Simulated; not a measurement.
# Te4Au2I2, r2SCAN: a self-consistent calculation at fixed positions

Program: an electronic-structure code (development build), plane waves with its own PAW datasets. The cell is disordered. It was generated, and needn't be a real material.

## Input

Lengths are in Å, energies in eV and positions fractional. Keys for the starting density, mixing and convergence are left out.

```yaml
crystal:
  lattice:
    - [6.433136, -1.188752, -1.307655]
    - [0.336693, 5.817804, 0.687686]
    - [0.983067, 0.690957, 6.661797]
  atoms:
    - { symbol: Te, position: [0.756008, 0.61334, 0.991137] }
    - { symbol: Te, position: [0.150964, 0.519958, 0.791156] }
    - { symbol: Te, position: [0.910536, 0.059192, 0.639399] }
    - { symbol: Te, position: [0.135656, 0.46319, 0.293385] }
    - { symbol: Au, position: [0.583623, 0.074482, 0.035539] }
    - { symbol: Au, position: [0.422746, 0.920347, 0.484873] }
    - { symbol: I, position: [0.10615, 0.009618, 0.095568] }
    - { symbol: I, position: [0.619706, 0.459166, 0.458343] }
kpoints:
  mp_grid: { grid: [3, 3, 3], shift: [0.0, 0.0, 0.5] }
magnetization:
  spin_polarized: false
scf:
  occupations: { method: cold, width: 0.1152 }
  lower_state_search: "off"
hamiltonian:
  pseudopotentials: { kind: paw }
  xc: r2scan
basis:
  ecutwfc: 500
```

## Result

- Free energy: -69357.4060 eV per cell, -8669.6758 eV per atom (its zero depends on the PAW datasets)
- Energy extrapolated to zero smearing: -69357.4043 eV per cell
- Valence electrons: 136
- k-points at the start of the run: 14
- Spin: not polarised

Electrons near each atom are the smooth valence density's integral over a sphere (radii in Å: Te 1.40, Au 1.40, I 1.40). The spheres may overlap, only waves up to 11 Å⁻¹ are summed, and the values aren't ionic charges.

| Atom | Electrons |
|---|---|
| Te 1 | 13.86 |
| Te 2 | 13.89 |
| Te 3 | 13.88 |
| Te 4 | 13.88 |
| Au 5 | 17.61 |
| Au 6 | 17.59 |
| I 7 | 15.00 |
| I 8 | 14.98 |

Long-wave Fourier components of the smooth valence density, as its integral over the cell times exp(-iG·r), in electrons:

| h k l | d, Å | Re | Im |
|---|---|---|---|
| 1 0 0 | 6.596 | 0.68 | 1.13 |
| 0 0 1 | 6.591 | 2.34 | -6.10 |
| 0 1 0 | 5.668 | 5.56 | -1.57 |
| 0 1 1 | 4.850 | 3.39 | 0.17 |
| 1 0 -1 | 4.758 | 18.4 | -0.96 |
| 1 -1 0 | 4.610 | -11.8 | 2.57 |
| 1 0 1 | 4.572 | 5.68 | 15.1 |
| 1 -1 -1 | 4.204 | 16.4 | -11.2 |
| 1 1 0 | 4.043 | -7.01 | -3.44 |
| 0 1 -1 | 3.899 | 9.23 | 0.84 |
| 1 1 1 | 3.666 | -24.3 | 19.0 |
| 1 -1 1 | 3.459 | -6.28 | -9.22 |
| 2 0 0 | 3.298 | 6.49 | -31.6 |
| 0 0 2 | 3.295 | 28.0 | -6.37 |

This state isn't known to be the ground state.
